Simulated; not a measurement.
# Se2Ta, PBE: a self-consistent calculation at fixed positions

Program: an electronic-structure code (development build), plane waves with its own PAW datasets. The cell is strained, with displaced atoms. It was generated, and needn't be a real material.

## Input

Lengths are in Å, energies in eV and positions fractional. Keys for the starting density, mixing and convergence are left out.

```yaml
crystal:
  lattice:
    - [3.43432, 0.082111, 0.05519]
    - [-1.64605, 2.825544, -0.01615]
    - [0.055416, -1.886441, 5.971059]
  atoms:
    - { symbol: Se, position: [0.306685, 0.56276, 0.772461] }
    - { symbol: Se, position: [0.784439, 0.538881, 0.254915] }
    - { symbol: Ta, position: [0.964081, 0.040827, 0.994519] }
kpoints:
  mp_grid: { grid: [6, 7, 3], shift: [0.5, 0.5, 0.5] }
magnetization:
  spin_polarized: false
scf:
  occupations: { method: methfessel_paxton, width: 0.0464 }
  lower_state_search: "off"
hamiltonian:
  pseudopotentials: { kind: paw }
  xc: pbe
basis:
  ecutwfc: 420
```

## Result

- Free energy: -20870.6671 eV per cell, -6956.8890 eV per atom (its zero depends on the PAW datasets)
- Energy extrapolated to zero smearing: -20870.6670 eV per cell
- Valence electrons: 45
- k-points at the start of the run: 63
- Spin: not polarised

Electrons near each atom are the smooth valence density's integral over a sphere (radii in Å: Se 1.40, Ta 1.40). The spheres may overlap, only waves up to 11 Å⁻¹ are summed, and the values aren't ionic charges.

| Atom | Electrons |
|---|---|
| Se 1 | 15.66 |
| Se 2 | 15.42 |
| Ta 3 | 11.92 |

Long-wave Fourier components of the smooth valence density, as its integral over the cell times exp(-iG·r), in electrons:

| h k l | d, Å | Re | Im |
|---|---|---|---|
| 0 0 1 | 5.976 | 12.2 | 0.22 |
| 0 0 2 | 2.988 | -14.7 | 4.16 |
| 1 0 0 | 2.982 | 4.96 | 1.95 |
| 1 -1 0 | 2.834 | 5.35 | 2.92 |
| 0 1 -1 | 2.825 | 6.29 | -1.86 |
| 1 0 -1 | 2.824 | -14.5 | 5.38 |
| 1 -1 1 | 2.763 | -15.4 | 4.09 |
| 0 1 0 | 2.734 | -13.7 | 4.93 |
| 1 0 1 | 2.536 | 23.0 | -5.61 |
| 0 1 -2 | 2.406 | 22.9 | -4.26 |
| 1 -1 -1 | 2.398 | 22.6 | 4.27 |
| 1 -1 2 | 2.273 | 1.87 | 2.63 |
| 1 0 -2 | 2.268 | 3.56 | 0.85 |
| 0 1 1 | 2.245 | 2.07 | -0.05 |

This state isn't known to be the ground state.
